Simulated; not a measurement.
# Yb2B2O6, PBE +U: a self-consistent calculation at fixed positions

Program: an electronic-structure code (development build), plane waves with its own PAW datasets. The cell is strained, with displaced atoms. It was generated, and needn't be a real material.

## Input

Lengths are in Å, energies in eV and positions fractional. Keys for the starting density, mixing and convergence are left out.

```yaml
crystal:
  lattice:
    - [2.520136, 4.354746, -0.000781]
    - [-2.51877, 4.353957, 0.000944]
    - [-0.00236, -2.902797, 5.556064]
  atoms:
    - { symbol: Yb, position: [0.001724, 0.998385, 0.997414], spin: 1.0 }
    - { symbol: Yb, position: [0.49498, 0.500814, 0.500895], spin: -1.0 }
    - { symbol: B, position: [0.248101, 0.253003, 0.751131] }
    - { symbol: B, position: [0.751391, 0.752057, 0.248846] }
    - { symbol: O, position: [0.531658, 0.251323, 0.756018] }
    - { symbol: O, position: [0.966368, 0.530046, 0.749482] }
    - { symbol: O, position: [0.24732, 0.970836, 0.746923] }
    - { symbol: O, position: [0.467795, 0.745631, 0.246087] }
    - { symbol: O, position: [0.025818, 0.476317, 0.250485] }
    - { symbol: O, position: [0.753819, 0.027511, 0.251709] }
  symmetry: { detect: false, time_reversal: true }
kpoints:
  mp_grid: { grid: [4, 4, 3], shift: [0.5, 0.5, 0.0] }
magnetization:
  spin_polarized: true
scf:
  occupations: { method: fermi_dirac, width: 0.014 }
  lower_state_search: "off"
hamiltonian:
  pseudopotentials: { kind: paw }
  xc: pbe
  hubbard:
    projectors: all-electron-ortho-atomic
    sites: [{ species: Yb, l: f, u: 5.73, j: 0.92 }]
basis:
  ecutwfc: 420
```

## Result

- Free energy: -31318.4869 eV per cell, -3131.8487 eV per atom (its zero depends on the PAW datasets)
- Energy extrapolated to zero smearing: -31318.4869 eV per cell
- Valence electrons: 90
- k-points at the start of the run: 24
- Spin: collinear
- Total spin moment of the cell: about 0.0 μB

Electrons near each atom are the smooth valence density's integral over a sphere (radii in Å: Yb 1.40, B 1.15, O 0.95). The spheres may overlap, only waves up to 11 Å⁻¹ are summed, and the values aren't ionic charges. The spin moments are the program's own, from other spheres that don't overlap.

| Atom | Electrons | Spin moment, μB |
|---|---|---|
| Yb 1 | 21.89 | 0.95 |
| Yb 2 | 21.89 | -0.95 |
| B 3 | 4.92 | 0.00 |
| B 4 | 5.02 | 0.00 |
| O 5 | 5.86 | 0.00 |
| O 6 | 5.86 | 0.00 |
| O 7 | 5.86 | 0.00 |
| O 8 | 5.83 | 0.00 |
| O 9 | 5.88 | 0.00 |
| O 10 | 5.87 | 0.00 |

Long-wave Fourier components of the smooth valence density, as the integral over the cell of the density times exp(-iG·r), in electrons:

| h k l | d, Å | Re | Im |
|---|---|---|---|
| 0 0 1 | 5.556 | 0.18 | 0.43 |
| 0 1 0 | 4.220 | -0.21 | 0.56 |
| 1 0 0 | 4.219 | 0.29 | -0.57 |
| 1 1 -1 | 4.213 | -0.21 | -0.72 |
| 1 0 -1 | 3.866 | 26.9 | 0.32 |
| 0 1 -1 | 3.863 | 26.8 | -0.26 |
| 1 1 0 | 3.859 | 27.6 | 0.50 |
| 0 1 1 | 3.014 | 40.7 | 0.26 |
| 1 0 1 | 3.012 | 40.1 | 0.48 |
| 1 1 -2 | 3.010 | 41.0 | 0.05 |
| 0 0 2 | 2.778 | 2.99 | 0.37 |
| 1 0 -2 | 2.649 | 0.08 | -1.38 |
| 0 1 -2 | 2.648 | -0.43 | -0.57 |
| 1 1 1 | 2.647 | 0.26 | -0.06 |

This state isn't known to be the ground state.
